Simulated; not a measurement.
# Zn4P6Ca4Cu2, a composed functional: a self-consistent calculation at fixed positions

Program: an electronic-structure code (development build), plane waves with its own PAW datasets. The cell is strained, with displaced atoms. It was generated, and needn't be a real material.

## Input

Lengths are in Å, energies in eV and positions fractional. Keys for the starting density, mixing and convergence are left out.

```yaml
crystal:
  lattice:
    - [2.044989, 3.477183, -0.102237]
    - [-1.973686, 3.436016, -0.033634]
    - [-0.363792, -0.415982, 21.55489]
  atoms:
    - { symbol: Zn, position: [0.328016, 0.375802, 0.542128] }
    - { symbol: Zn, position: [0.659283, 0.675498, 0.042364] }
    - { symbol: Zn, position: [0.337691, 0.363797, 0.961735] }
    - { symbol: Zn, position: [0.686369, 0.651539, 0.456619] }
    - { symbol: P, position: [0.333513, 0.355484, 0.751904] }
    - { symbol: P, position: [0.665947, 0.648016, 0.245483] }
    - { symbol: Ca, position: [0.001329, 0.998859, 0.654226] }
    - { symbol: Ca, position: [0.961661, 0.998184, 0.157223] }
    - { symbol: Ca, position: [0.013556, 0.984639, 0.838499] }
    - { symbol: Ca, position: [0.009912, 0.015965, 0.343232] }
    - { symbol: P, position: [0.34401, 0.330944, 0.075912] }
    - { symbol: P, position: [0.661526, 0.675362, 0.578608] }
    - { symbol: P, position: [0.309527, 0.381807, 0.422585] }
    - { symbol: P, position: [0.653822, 0.681238, 0.922232] }
    - { symbol: Cu, position: [0.31802, 0.341762, 0.249703] }
    - { symbol: Cu, position: [0.678205, 0.656486, 0.746416] }
kpoints:
  mp_grid: { grid: [5, 5, 1], shift: [0.0, 0.5, 0.0] }
magnetization:
  spin_polarized: false
scf:
  occupations: { method: fermi_dirac }
  lower_state_search: "off"
hamiltonian:
  pseudopotentials: { kind: paw }
  xc: { exchange: { rpbe: 0.17, rpw86: 0.83 }, correlation: lyp }
basis:
  ecutwfc: 420
```

## Result

- Free energy: -38635.2923 eV per cell, -2414.7058 eV per atom (its zero depends on the PAW datasets)
- Energy extrapolated to zero smearing: -38635.2812 eV per cell
- Valence electrons: 156
- k-points at the start of the run: 13
- Spin: not polarised

Electrons near each atom are the smooth valence density's integral over a sphere (radii in Å: Zn 1.40, P 1.39, Ca 1.40, Cu 1.40). The spheres may overlap, only waves up to 11 Å⁻¹ are summed, and the values aren't ionic charges.

| Atom | Electrons |
|---|---|
| Zn 1 | 11.39 |
| Zn 2 | 11.42 |
| Zn 3 | 11.39 |
| Zn 4 | 11.40 |
| P 5 | 4.79 |
| P 6 | 4.78 |
| Ca 7 | 8.55 |
| Ca 8 | 8.56 |
| Ca 9 | 8.52 |
| Ca 10 | 8.53 |
| P 11 | 4.77 |
| P 12 | 4.75 |
| P 13 | 4.76 |
| P 14 | 4.70 |
| Cu 15 | 18.84 |
| Cu 16 | 18.85 |

Long-wave Fourier components of the smooth valence density, as its integral over the cell times exp(-iG·r), in electrons:

| h k l | d, Å | Re | Im |
|---|---|---|---|
| 0 0 1 | 21.534 | -0.44 | -0.24 |
| 0 0 2 | 10.767 | -10.7 | -1.71 |
| 0 0 3 | 7.178 | 1.29 | -1.00 |
| 0 0 4 | 5.383 | 35.9 | 0.62 |
| 0 0 5 | 4.307 | 2.18 | -0.57 |
| 0 0 6 | 3.589 | -22.2 | -1.10 |
| 1 0 0 | 3.502 | -13.2 | 0.38 |
| 1 0 -1 | 3.484 | 15.5 | 0.59 |
| 1 1 0 | 3.454 | -12.4 | 2.44 |
| 0 1 0 | 3.443 | -21.7 | 2.90 |
| 1 1 -1 | 3.431 | -18.2 | -0.09 |
| 1 0 1 | 3.430 | -20.7 | -0.18 |
| 0 1 1 | 3.405 | -17.3 | -0.18 |
| 0 1 -1 | 3.395 | 21.3 | 0.55 |

This state isn't known to be the ground state.
